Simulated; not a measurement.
# S2Mg2, r2SCAN: a self-consistent calculation at fixed positions

Program: an electronic-structure code (development build), plane waves with its own PAW datasets. The cell is a crystal's, with a point defect. It was generated, and needn't be a real material.

## Input

Lengths are in Å, energies in eV and positions fractional. Keys for the starting density, mixing and convergence are left out.

```yaml
crystal:
  lattice:
    - [-2.709357, 5.488634, 2.732741]
    - [2.673479, 0.01029, 2.676284]
    - [2.656936, 2.70469, 0.026833]
  atoms:
    - { symbol: S, position: [0.007159, 0.032729, 0.983496] }
    - { symbol: Mg, position: [0.494834, 0.524327, 0.005317] }
    - { symbol: Mg, position: [0.206802, 0.60707, 0.649514] }
    - { symbol: S, position: [0.721607, 0.180607, 0.583487] }
kpoints:
  mp_grid: { grid: [3, 6, 6], shift: [0.5, 0.5, 0.5] }
magnetization:
  spin_polarized: false
scf:
  occupations: { method: fermi_dirac }
  lower_state_search: "off"
hamiltonian:
  pseudopotentials: { kind: paw }
  xc: r2scan
basis:
  ecutwfc: 500
```

## Result

- Free energy: -5664.7621 eV per cell, -1416.1905 eV per atom (its zero depends on the PAW datasets)
- Energy extrapolated to zero smearing: -5664.7407 eV per cell
- Valence electrons: 32
- k-points at the start of the run: 54
- Spin: not polarised

Electrons near each atom are the smooth valence density's integral over a sphere (radii in Å: S 1.32, Mg 1.40). The spheres may overlap, only waves up to 11 Å⁻¹ are summed, and the values aren't ionic charges.

| Atom | Electrons |
|---|---|
| S 1 | 5.33 |
| Mg 2 | 9.01 |
| Mg 3 | 9.31 |
| S 4 | 5.22 |

Long-wave Fourier components of the smooth valence density, as its integral over the cell times exp(-iG·r), in electrons:

| h k l | d, Å | Re | Im |
|---|---|---|---|
| 1 0 0 | 6.283 | -2.39 | -4.14 |
| 1 0 1 | 3.242 | -0.74 | 3.05 |
| 0 1 1 | 3.225 | -4.18 | -3.26 |
| 0 1 0 | 3.218 | -8.71 | 2.32 |
| 2 0 0 | 3.142 | 1.24 | -4.88 |
| 1 1 1 | 3.114 | 0.10 | -3.53 |
| 1 -1 0 | 3.098 | 1.32 | 6.62 |
| 0 0 1 | 3.073 | 3.33 | 7.34 |
| 2 0 1 | 2.721 | 17.4 | -2.74 |
| 1 1 0 | 2.677 | 12.7 | 5.94 |
| 1 -1 -1 | 2.674 | 17.0 | 4.18 |
| 2 1 1 | 2.494 | -7.35 | 4.40 |
| 2 -1 0 | 2.481 | -2.41 | 3.10 |
| 1 0 -1 | 2.445 | -9.75 | 0.32 |

This state isn't known to be the ground state.
